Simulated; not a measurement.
# Ag2InY, HSE06: a self-consistent calculation at fixed positions

Program: an electronic-structure code (development build), plane waves with its own PAW datasets. The cell is a known structure type with other elements put in, at an estimated volume. It was generated, and needn't be a real material.

## Input

Lengths are in Å, energies in eV and positions fractional. Keys for the starting density, mixing and convergence are left out.

```yaml
crystal:
  lattice:
    - [0.0, 3.54143, 3.54143]
    - [3.54143, 0.0, 3.54143]
    - [3.54143, 3.54143, 0.0]
  atoms:
    - { symbol: Ag, position: [0.25, 0.25, 0.25] }
    - { symbol: Ag, position: [0.75, 0.75, 0.75] }
    - { symbol: In, position: [0.0, 0.0, 0.0] }
    - { symbol: "Y", position: [0.5, 0.5, 0.5] }
kpoints:
  mp_grid: { grid: [3, 3, 3], shift: [0, 0, 0] }
magnetization:
  spin_polarized: false
scf:
  occupations: { method: fermi_dirac }
hamiltonian:
  pseudopotentials: { kind: paw }
  xc: hse06
basis:
  ecutwfc: 420
```

## Result

The hybrid ran on the mesh above. Its free energy and density were then corrected to a 5×5×5 mesh, by adding the change that a PBE run showed between the two meshes.

- Free energy: -24642.1113 eV per cell, -6160.5278 eV per atom (its zero depends on the PAW datasets)
- Valence electrons: 62
- k-points at the start of the run: 4
- Spin: not polarised

Electrons near each atom are the smooth valence density's integral over a sphere (radii in Å: Ag 1.40, In 1.40, Y 1.40). The spheres may overlap, only waves up to 11 Å⁻¹ are summed, and the values aren't ionic charges.

| Atom | Electrons |
|---|---|
| Ag 1 | 18.11 |
| Ag 2 | 18.11 |
| In 3 | 11.42 |
| Y 4 | 8.77 |

Long-wave Fourier components of the smooth valence density, as the integral over the cell of the density times exp(-iG·r), in electrons:

| h k l | d, Å | Re | Im |
|---|---|---|---|
| 0 1 0 | 4.089 | 2.52 | 0.00 |
| 1 0 0 | 4.089 | 2.52 | 0.00 |
| 1 1 1 | 4.089 | 2.52 | 0.00 |
| 0 0 1 | 4.089 | 2.52 | 0.00 |
| 1 1 0 | 3.541 | -13.4 | 0.00 |
| 0 1 1 | 3.541 | -13.4 | 0.00 |
| 1 0 1 | 3.541 | -13.4 | 0.00 |
| 1 -1 0 | 2.504 | 32.1 | 0.00 |
| 1 2 1 | 2.504 | 32.1 | 0.00 |
| 2 1 1 | 2.504 | 32.1 | 0.00 |
| 0 1 -1 | 2.504 | 32.1 | 0.00 |
| 1 0 -1 | 2.504 | 32.1 | 0.00 |
| 1 1 2 | 2.504 | 32.1 | 0.00 |
| 1 2 0 | 2.136 | 1.95 | 0.00 |

This state isn't known to be the ground state.
